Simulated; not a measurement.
# K2F8Br2, PBE: a self-consistent calculation at fixed positions

Program: an electronic-structure code (development build), plane waves with its own PAW datasets. The cell matches entry 1524295 of the Crystallography Open Database, at 1.039 times its volume per atom.

## Input

Lengths are in Å, energies in eV and positions fractional. Keys for the starting density, mixing and convergence are left out.

```yaml
crystal:
  lattice:
    - [0.0, 6.248983, 0.0]
    - [6.248983, 0.0, 0.0]
    - [3.124491, 3.124491, -5.621046]
  atoms:
    - { symbol: K, position: [0.25, 0.25, 0.5] }
    - { symbol: K, position: [0.75, 0.75, 0.5] }
    - { symbol: F, position: [0.773, 0.273, 0.758] }
    - { symbol: F, position: [0.273, 0.469, 0.758] }
    - { symbol: F, position: [0.469, 0.969, 0.758] }
    - { symbol: F, position: [0.969, 0.773, 0.758] }
    - { symbol: F, position: [0.727, 0.531, 0.242] }
    - { symbol: F, position: [0.227, 0.727, 0.242] }
    - { symbol: F, position: [0.031, 0.227, 0.242] }
    - { symbol: F, position: [0.531, 0.031, 0.242] }
    - { symbol: Br, position: [0.5, 0.0, 0.0] }
    - { symbol: Br, position: [0.0, 0.5, 0.0] }
kpoints:
  mp_grid: { grid: [4, 4, 3], shift: [0.0, 0.0, 0.0] }
magnetization:
  spin_polarized: false
scf:
  occupations: { method: fermi_dirac }
  lower_state_search: "off"
hamiltonian:
  pseudopotentials: { kind: paw }
  xc: pbe
basis:
  ecutwfc: 420
```

## Result

- Free energy: -15106.7211 eV per cell, -1258.8934 eV per atom (its zero depends on the PAW datasets)
- Energy extrapolated to zero smearing: -15106.7211 eV per cell
- Valence electrons: 88
- k-points at the start of the run: 17
- Spin: not polarised

Electrons near each atom are the smooth valence density's integral over a sphere (radii in Å: K 1.40, F 0.96, Br 1.40). The spheres may overlap, only waves up to 11 Å⁻¹ are summed, and the values aren't ionic charges.

| Atom | Electrons |
|---|---|
| K 1 | 7.82 |
| K 2 | 7.82 |
| F 3 | 6.67 |
| F 4 | 6.67 |
| F 5 | 6.67 |
| F 6 | 6.67 |
| F 7 | 6.67 |
| F 8 | 6.67 |
| F 9 | 6.67 |
| F 10 | 6.67 |
| Br 11 | 6.57 |
| Br 12 | 6.57 |

Long-wave Fourier components of the smooth valence density, as its integral over the cell times exp(-iG·r), in electrons:

| h k l | d, Å | Re | Im |
|---|---|---|---|
| 0 0 1 | 5.621 | -1.77 | 0.00 |
| 1 -1 0 | 4.419 | -12.1 | 0.00 |
| 1 1 1 | 4.419 | -12.1 | 0.00 |
| 1 -1 1 | 3.474 | -18.6 | 0.00 |
| 1 -1 -1 | 3.474 | -18.6 | 0.00 |
| 1 1 0 | 3.474 | -18.6 | 0.00 |
| 1 1 2 | 3.474 | -18.6 | 0.00 |
| 0 2 1 | 3.124 | 1.01 | 0.00 |
| 2 0 1 | 3.124 | 1.01 | 0.00 |
| 0 0 2 | 2.811 | -27.6 | 0.00 |
| 0 2 0 | 2.731 | -5.95 | 0.00 |
| 0 2 2 | 2.731 | -5.95 | 0.00 |
| 2 0 0 | 2.731 | -5.95 | 0.00 |
| 2 0 2 | 2.731 | -5.95 | 0.00 |

This state isn't known to be the ground state.
